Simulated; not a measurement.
# YB6, PBE: a self-consistent calculation at fixed positions

Program: an electronic-structure code (development build), plane waves with its own PAW datasets. The cell is a known structure type with other elements put in, at an estimated volume. It was generated, and needn't be a real material.

## Input

Lengths are in Å, energies in eV and positions fractional. Keys for the starting density, mixing and convergence are left out.

```yaml
crystal:
  lattice:
    - [4.237566, 0.0, 0.0]
    - [0.0, 4.237566, 0.0]
    - [0.0, 0.0, 4.237566]
  atoms:
    - { symbol: "Y", position: [0.0, 0.0, 0.0] }
    - { symbol: B, position: [0.5, 0.5, 0.2] }
    - { symbol: B, position: [0.5, 0.5, 0.8] }
    - { symbol: B, position: [0.2, 0.5, 0.5] }
    - { symbol: B, position: [0.8, 0.5, 0.5] }
    - { symbol: B, position: [0.5, 0.2, 0.5] }
    - { symbol: B, position: [0.5, 0.8, 0.5] }
kpoints:
  mp_grid: { grid: [4, 4, 4], shift: [0.5, 0.5, 0.5] }
magnetization:
  spin_polarized: false
scf:
  occupations: { method: fermi_dirac }
  lower_state_search: "off"
hamiltonian:
  pseudopotentials: { kind: paw }
  xc: pbe
basis:
  ecutwfc: 420
```

## Result

- Free energy: -4786.6586 eV per cell, -683.8084 eV per atom (its zero depends on the PAW datasets)
- Energy extrapolated to zero smearing: -4786.6348 eV per cell
- Valence electrons: 29
- k-points at the start of the run: 4
- Spin: not polarised

Electrons near each atom are the smooth valence density's integral over a sphere (radii in Å: Y 1.40, B 1.15). The spheres may overlap, only waves up to 11 Å⁻¹ are summed, and the values aren't ionic charges.

| Atom | Electrons |
|---|---|
| Y 1 | 8.66 |
| B 2 | 3.41 |
| B 3 | 3.41 |
| B 4 | 3.41 |
| B 5 | 3.41 |
| B 6 | 3.41 |
| B 7 | 3.41 |

Long-wave Fourier components of the smooth valence density, as its integral over the cell times exp(-iG·r), in electrons:

| h k l | d, Å | Re | Im |
|---|---|---|---|
| 0 0 1 | 4.238 | 0.12 | 0.00 |
| 0 1 0 | 4.238 | 0.12 | 0.00 |
| 1 0 0 | 4.238 | 0.12 | 0.00 |
| 0 1 1 | 2.996 | 6.18 | 0.00 |
| 0 1 -1 | 2.996 | 6.18 | 0.00 |
| 1 0 1 | 2.996 | 6.18 | 0.00 |
| 1 0 -1 | 2.996 | 6.18 | 0.00 |
| 1 1 0 | 2.996 | 6.18 | 0.00 |
| 1 -1 0 | 2.996 | 6.18 | 0.00 |
| 1 1 1 | 2.447 | 5.85 | 0.00 |
| 1 1 -1 | 2.447 | 5.85 | 0.00 |
| 1 -1 1 | 2.447 | 5.85 | 0.00 |
| 1 -1 -1 | 2.447 | 5.85 | 0.00 |
| 0 0 2 | 2.119 | 4.76 | 0.00 |

This state isn't known to be the ground state.
